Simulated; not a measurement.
# Rb3, revPBE0: a self-consistent calculation at fixed positions

Program: an electronic-structure code (development build), plane waves with its own PAW datasets. The system is an isolated atom, molecule or cluster in a periodic box.

## Input

Lengths are in Å, energies in eV and positions fractional. Keys for the starting density, mixing and convergence are left out.

```yaml
crystal:
  lattice:
    - [13.025515, 0.0, 0.0]
    - [0.0, 16.433397, 0.0]
    - [0.0, 0.0, 12.124685]
  atoms:
    - { symbol: Rb, position: [0.498271948, 0.50245895, 0.497528269], spin: 0.3333 }
    - { symbol: Rb, position: [0.373573856, 0.296354077, 0.599516663], spin: 0.3333 }
    - { symbol: Rb, position: [0.626426144, 0.703645923, 0.400483337], spin: 0.3333 }
kpoints:
  mp_grid: { grid: [1, 1, 1], shift: [0, 0, 0] }
magnetization:
  spin_polarized: true
scf:
  occupations: { method: fermi_dirac, width: 0.0109 }
hamiltonian:
  pseudopotentials: { kind: paw }
  xc: revpbe0
basis:
  ecutwfc: 420
```

## Result

- Free energy: -9818.2621 eV per cell, -3272.7540 eV per atom (its zero depends on the PAW datasets)
- Valence electrons: 27
- k-points at the start of the run: 1
- Spin: collinear
- Total spin moment of the cell: about 1.0 μB

Electrons near each atom are the smooth valence density's integral over a sphere (radii in Å: Rb 1.40). The spheres may overlap, only waves up to 11 Å⁻¹ are summed, and the values aren't ionic charges. The spin moments are the program's own, from other spheres that don't overlap.

| Atom | Electrons | Spin moment, μB |
|---|---|---|
| Rb 1 | 7.44 | -0.01 |
| Rb 2 | 7.44 | 0.09 |
| Rb 3 | 7.44 | 0.08 |

Long-wave Fourier components of the smooth valence density, as its integral over the cell times exp(-iG·r), in electrons:

| h k l | d, Å | Re | Im |
|---|---|---|---|
| 0 1 0 | 16.433 | -13.8 | 0.14 |
| 1 0 0 | 13.025 | -20.4 | -0.09 |
| 0 0 1 | 12.125 | -22.0 | -0.13 |
| 1 1 0 | 10.208 | 0.49 | -0.04 |
| 1 -1 0 | 10.208 | 22.6 | 0.22 |
| 0 1 1 | 9.757 | 20.9 | 0.00 |
| 0 1 -1 | 9.757 | 2.96 | -0.25 |
| 1 0 1 | 8.875 | 23.5 | 0.21 |
| 1 0 -1 | 8.875 | 10.4 | -0.04 |
| 0 2 0 | 8.217 | -5.12 | -0.24 |
| 1 1 1 | 7.809 | -9.63 | -0.08 |
| 1 1 -1 | 7.809 | 6.09 | 0.15 |
| 1 -1 1 | 7.809 | -14.5 | -0.32 |
| 1 -1 -1 | 7.809 | -22.8 | -0.08 |

This state isn't known to be the ground state.
